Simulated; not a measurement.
# Ho2P2, r2SCAN: a self-consistent calculation at fixed positions

Program: an electronic-structure code (development build), plane waves with its own PAW datasets. The cell is a known structure type with other elements put in, at an estimated volume. It was generated, and needn't be a real material.

## Input

Lengths are in Å, energies in eV and positions fractional. Keys for the starting density, mixing and convergence are left out.

```yaml
crystal:
  lattice:
    - [2.801973, 5.603946, 2.801973]
    - [2.801973, 0.0, 2.801973]
    - [-2.801973, 0.0, 2.801973]
  atoms:
    - { symbol: Ho, position: [0.0, 0.0, 0.0], spin: -4.0 }
    - { symbol: Ho, position: [0.5, 0.0, 0.5], spin: 4.0 }
    - { symbol: P, position: [0.0, 0.5, 0.5], spin: 0.0 }
    - { symbol: P, position: [0.5, 0.5, 0.0], spin: 0.0 }
kpoints:
  mp_grid: { grid: [3, 6, 5], shift: [0.0, 0.0, 0.5] }
magnetization:
  spin_polarized: true
scf:
  occupations: { method: fermi_dirac }
hamiltonian:
  pseudopotentials: { kind: paw }
  xc: r2scan
basis:
  ecutwfc: 500
```

## Result

- Free energy: -24189.6093 eV per cell, -6047.4023 eV per atom (its zero depends on the PAW datasets)
- Energy extrapolated to zero smearing: -24189.6042 eV per cell
- Valence electrons: 52
- k-points at the start of the run: 46 (the crystal's symmetry wasn't imposed)
- Spin: collinear
- Total spin moment of the cell: about 0.0 μB

Electrons near each atom are the smooth valence density's integral over a sphere (radii in Å: Ho 1.40, P 1.39). The spheres may overlap, only waves up to 11 Å⁻¹ are summed, and the values aren't ionic charges. The spin moments are the program's own, from other spheres that don't overlap.

| Atom | Electrons | Spin moment, μB |
|---|---|---|
| Ho 1 | 18.79 | -3.95 |
| Ho 2 | 18.79 | 3.95 |
| P 3 | 4.72 | 0.01 |
| P 4 | 4.72 | -0.01 |

Long-wave Fourier components of the smooth valence density, as its integral over the cell times exp(-iG·r), in electrons:

| h k l | d, Å | Re | Im |
|---|---|---|---|
| 0 1 0 | 3.235 | 23.8 | 0.00 |
| 1 0 1 | 3.235 | 23.8 | 0.00 |
| 1 0 -1 | 3.235 | 23.8 | 0.00 |
| 2 1 0 | 3.235 | 23.8 | 0.00 |
| 2 0 0 | 2.802 | 28.7 | 0.00 |
| 1 1 1 | 2.802 | 28.7 | 0.00 |
| 1 1 -1 | 2.802 | 28.7 | 0.00 |
| 1 -1 1 | 1.981 | 18.8 | 0.00 |
| 1 -1 -1 | 1.981 | 18.8 | 0.00 |
| 0 0 2 | 1.981 | 18.8 | 0.00 |
| 2 2 0 | 1.981 | 18.8 | 0.00 |
| 3 1 1 | 1.981 | 18.8 | 0.00 |
| 3 1 -1 | 1.981 | 18.8 | 0.00 |
| 0 1 2 | 1.690 | 14.9 | 0.00 |

This state isn't known to be the ground state. An open f shell has many self-consistent states, and a run often ends in a higher one.
